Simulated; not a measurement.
# Ga, a composed functional: a self-consistent calculation at fixed positions

Program: an electronic-structure code (development build), plane waves with its own PAW datasets. The system is an isolated atom, molecule or cluster in a periodic box.

## Input

Lengths are in Å, energies in eV and positions fractional. Keys for the starting density, mixing and convergence are left out.

```yaml
crystal:
  lattice:
    - [10.299099, 0.0, 0.0]
    - [0.0, 11.396002, 0.0]
    - [0.0, 0.0, 9.466708]
  atoms:
    - { symbol: Ga, position: [0.310639, 0.793228, 0.533399] }
kpoints:
  mp_grid: { grid: [1, 1, 1], shift: [0.0, 0.0, 0.0] }
magnetization:
  spin_polarized: false
scf:
  occupations: { method: fermi_dirac, width: 0.0347 }
  lower_state_search: "off"
hamiltonian:
  pseudopotentials: { kind: paw }
  xc: { exchange: { rpw86: 0.83, pbe: 0.17 }, correlation: lyp }
basis:
  ecutwfc: 420
```

## Result

- Free energy: -3806.5424 eV per cell, -3806.5424 eV per atom (its zero depends on the PAW datasets)
- Energy extrapolated to zero smearing: -3806.4955 eV per cell
- Valence electrons: 13
- k-points at the start of the run: 1
- Spin: not polarised

Electrons near each atom are the smooth valence density's integral over a sphere (radii in Å: Ga 1.40). The spheres may overlap, only waves up to 11 Å⁻¹ are summed, and the values aren't ionic charges.

| Atom | Electrons |
|---|---|
| Ga 1 | 11.49 |

Long-wave Fourier components of the smooth valence density, as its integral over the cell times exp(-iG·r), in electrons:

| h k l | d, Å | Re | Im |
|---|---|---|---|
| 0 1 0 | 11.396 | 3.36 | 12.1 |
| 1 0 0 | 10.299 | -4.62 | -11.5 |
| 0 0 1 | 9.467 | -12.1 | 2.57 |
| 1 1 0 | 7.641 | 9.54 | -7.29 |
| 1 -1 0 | 7.641 | -11.9 | 1.31 |
| 0 1 1 | 7.282 | -5.53 | -10.6 |
| 0 1 -1 | 7.282 | -0.74 | -11.9 |
| 1 0 1 | 6.970 | 6.60 | 9.84 |
| 1 0 -1 | 6.970 | 2.02 | 11.7 |
| 1 1 1 | 5.946 | -7.48 | 8.73 |
| 1 1 -1 | 5.946 | -10.4 | 4.93 |
| 1 -1 1 | 5.946 | 10.9 | -3.61 |
| 1 -1 -1 | 5.946 | 11.4 | 1.15 |
| 0 2 0 | 5.698 | -9.73 | 5.88 |

This state isn't known to be the ground state.
